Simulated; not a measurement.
# Tl2C2, RPBE: a self-consistent calculation at fixed positions

Program: an electronic-structure code (development build), plane waves with its own PAW datasets. The cell is strained, with displaced atoms. It was generated, and needn't be a real material.

## Input

Lengths are in Å, energies in eV and positions fractional. Keys for the starting density, mixing and convergence are left out.

```yaml
crystal:
  lattice:
    - [4.08391, -0.184903, -4.036503]
    - [-0.079322, 4.101975, 0.105582]
    - [3.977133, 0.02626, 3.929726]
  atoms:
    - { symbol: Tl, position: [0.015728, 0.970355, 0.967467] }
    - { symbol: Tl, position: [0.459535, 0.007112, 0.507854] }
    - { symbol: C, position: [0.048095, 0.506634, 0.527129] }
    - { symbol: C, position: [0.538105, 0.575819, 0.051434] }
kpoints:
  mp_grid: { grid: [3, 5, 3], shift: [0.0, 0.5, 0.5] }
magnetization:
  spin_polarized: false
scf:
  occupations: { method: cold, width: 0.0227 }
  lower_state_search: "off"
hamiltonian:
  pseudopotentials: { kind: paw }
  xc: rpbe
basis:
  ecutwfc: 420
```

## Result

- Free energy: -23410.2326 eV per cell, -5852.5581 eV per atom (its zero depends on the PAW datasets)
- Energy extrapolated to zero smearing: -23410.2327 eV per cell
- Valence electrons: 34
- k-points at the start of the run: 23
- Spin: not polarised

Electrons near each atom are the smooth valence density's integral over a sphere (radii in Å: Tl 1.40, C 1.06). The spheres may overlap, only waves up to 11 Å⁻¹ are summed, and the values aren't ionic charges.

| Atom | Electrons |
|---|---|
| Tl 1 | 11.08 |
| Tl 2 | 11.08 |
| C 3 | 2.96 |
| C 4 | 2.94 |

Long-wave Fourier components of the smooth valence density, as its integral over the cell times exp(-iG·r), in electrons:

| h k l | d, Å | Re | Im |
|---|---|---|---|
| 1 0 0 | 5.733 | 0.23 | -3.93 |
| 0 0 1 | 5.590 | -0.34 | 2.13 |
| 0 1 0 | 4.096 | 12.2 | 2.69 |
| 1 0 1 | 4.027 | 12.4 | 5.59 |
| 1 0 -1 | 3.978 | 11.0 | 0.14 |
| 1 -1 0 | 3.438 | 0.04 | -3.28 |
| 0 1 1 | 3.319 | 0.16 | 4.84 |
| 0 1 -1 | 3.288 | 0.01 | 0.49 |
| 1 1 0 | 3.236 | -0.31 | -1.62 |
| 1 -1 -1 | 2.930 | 16.1 | 0.06 |
| 1 -1 1 | 2.928 | 17.2 | 0.06 |
| 2 0 0 | 2.866 | 15.7 | -0.20 |
| 1 1 1 | 2.818 | 15.2 | 0.22 |
| 0 0 2 | 2.795 | 15.6 | 0.08 |

This state isn't known to be the ground state.
